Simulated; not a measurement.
# Co2P2Pr, a composed functional: a self-consistent calculation at fixed positions

Program: an electronic-structure code (development build), plane waves with its own PAW datasets. The cell is a known structure type with other elements put in, at an estimated volume. It was generated, and needn't be a real material.

## Input

Lengths are in Å, energies in eV and positions fractional. Keys for the starting density, mixing and convergence are left out.

```yaml
crystal:
  lattice:
    - [0.0, 3.981598, 0.0]
    - [3.981598, 0.0, 0.0]
    - [1.990799, 1.990799, -4.782048]
  atoms:
    - { symbol: Co, position: [0.75, 0.25, 0.5] }
    - { symbol: Co, position: [0.25, 0.75, 0.5] }
    - { symbol: P, position: [0.375, 0.375, 0.25] }
    - { symbol: P, position: [0.625, 0.625, 0.75] }
    - { symbol: Pr, position: [0.0, 0.0, 0.0] }
kpoints:
  mp_grid: { grid: [3, 3, 2], shift: [0, 0, 0] }
magnetization:
  spin_polarized: false
scf:
  occupations: { method: fermi_dirac }
hamiltonian:
  pseudopotentials: { kind: paw }
  xc: { exchange: pbesol, correlation: pbesol, exx: { coeff: 0.052 } }
basis:
  ecutwfc: 420
```

## Result

The hybrid ran on the mesh above. Its free energy and density were then corrected to a 5×5×4 mesh, by adding the change that a PBEsol run showed between the two meshes.

- Free energy: -18522.3745 eV per cell, -3704.4749 eV per atom (its zero depends on the PAW datasets)
- Valence electrons: 57
- k-points at the start of the run: 8
- Spin: not polarised

Electrons near each atom are the smooth valence density's integral over a sphere (radii in Å: Co 1.39, P 1.39, Pr 1.40). The spheres may overlap, only waves up to 11 Å⁻¹ are summed, and the values aren't ionic charges.

| Atom | Electrons |
|---|---|
| Co 1 | 16.99 |
| Co 2 | 16.99 |
| P 3 | 4.88 |
| P 4 | 4.88 |
| Pr 5 | 10.49 |

Long-wave Fourier components of the smooth valence density, as its integral over the cell times exp(-iG·r), in electrons:

| h k l | d, Å | Re | Im |
|---|---|---|---|
| 0 0 1 | 4.782 | -20.9 | 0.00 |
| 0 1 0 | 3.676 | 3.63 | 0.00 |
| 0 1 1 | 3.676 | 3.63 | 0.00 |
| 1 0 0 | 3.676 | 3.63 | 0.00 |
| 1 0 1 | 3.676 | 3.63 | 0.00 |
| 1 1 1 | 2.815 | -16.5 | 0.00 |
| 1 -1 0 | 2.815 | -16.5 | 0.00 |
| 0 1 2 | 2.489 | 5.50 | 0.00 |
| 0 1 -1 | 2.489 | 5.50 | 0.00 |
| 1 0 2 | 2.489 | 5.50 | 0.00 |
| 1 0 -1 | 2.489 | 5.50 | 0.00 |
| 1 1 0 | 2.426 | 26.1 | 0.00 |
| 1 1 2 | 2.426 | 26.0 | 0.00 |
| 1 -1 1 | 2.426 | 26.0 | 0.00 |

This state isn't known to be the ground state.
